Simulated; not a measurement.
# Sn2Au2Ce2, r2SCANh: a self-consistent calculation at fixed positions

Program: an electronic-structure code (development build), plane waves with its own PAW datasets. The cell is a known structure type with other elements put in, then strained and with its atoms displaced. It was generated, and needn't be a real material.

## Input

Lengths are in Å, energies in eV and positions fractional. Keys for the starting density, mixing and convergence are left out.

```yaml
crystal:
  lattice:
    - [2.39426, 3.919715, 0.076438]
    - [-2.295947, 3.862954, 0.025582]
    - [0.090486, 0.104801, 8.116619]
  atoms:
    - { symbol: Sn, position: [0.313221, 0.363093, 0.231899] }
    - { symbol: Sn, position: [0.693452, 0.615904, 0.724932] }
    - { symbol: Au, position: [0.360846, 0.377517, 0.778223] }
    - { symbol: Au, position: [0.613084, 0.680907, 0.27386] }
    - { symbol: Ce, position: [0.99215, 0.008062, 0.011567] }
    - { symbol: Ce, position: [0.97905, 0.98766, 0.504102] }
kpoints:
  mp_grid: { grid: [3, 3, 1], shift: [0, 0, 0] }
magnetization:
  spin_polarized: false
scf:
  occupations: { method: fermi_dirac }
hamiltonian:
  pseudopotentials: { kind: paw }
  xc: r2scanh
basis:
  ecutwfc: 500
```

## Result

The hybrid ran on the mesh above. Its free energy and density were then corrected to a 5×5×3 mesh, by adding the change that an r2SCAN run showed between the two meshes.

- Free energy: -51582.3728 eV per cell, -8597.0621 eV per atom (its zero depends on the PAW datasets)
- Valence electrons: 90
- k-points at the start of the run: 5
- Spin: not polarised

Electrons near each atom are the smooth valence density's integral over a sphere (radii in Å: Sn 1.40, Au 1.40, Ce 1.40). The spheres may overlap, only waves up to 11 Å⁻¹ are summed, and the values aren't ionic charges.

| Atom | Electrons |
|---|---|
| Sn 1 | 12.57 |
| Sn 2 | 12.70 |
| Au 3 | 18.17 |
| Au 4 | 18.08 |
| Ce 5 | 9.22 |
| Ce 6 | 9.25 |

Long-wave Fourier components of the smooth valence density, as the integral over the cell of the density times exp(-iG·r), in electrons:

| h k l | d, Å | Re | Im |
|---|---|---|---|
| 0 0 1 | 8.113 | -0.11 | -0.64 |
| 1 0 0 | 4.059 | -14.3 | -0.26 |
| 0 0 2 | 4.057 | -33.5 | 2.51 |
| 0 1 0 | 3.973 | -17.2 | 2.29 |
| 1 1 0 | 3.889 | -0.21 | 1.50 |
| 1 0 1 | 3.678 | 1.57 | -4.45 |
| 1 0 -1 | 3.585 | -1.34 | -7.74 |
| 0 1 -1 | 3.575 | -8.43 | -1.02 |
| 0 1 1 | 3.561 | 7.48 | -11.0 |
| 1 1 1 | 3.543 | -8.42 | 8.56 |
| 1 1 -1 | 3.473 | 9.43 | 2.25 |
| 1 0 2 | 2.916 | 30.8 | -2.43 |
| 0 1 -2 | 2.846 | 30.5 | 0.48 |
| 1 1 2 | 2.844 | 16.3 | 0.55 |

This state isn't known to be the ground state. Spin polarisation was switched off, and a magnetic state may lie much lower.
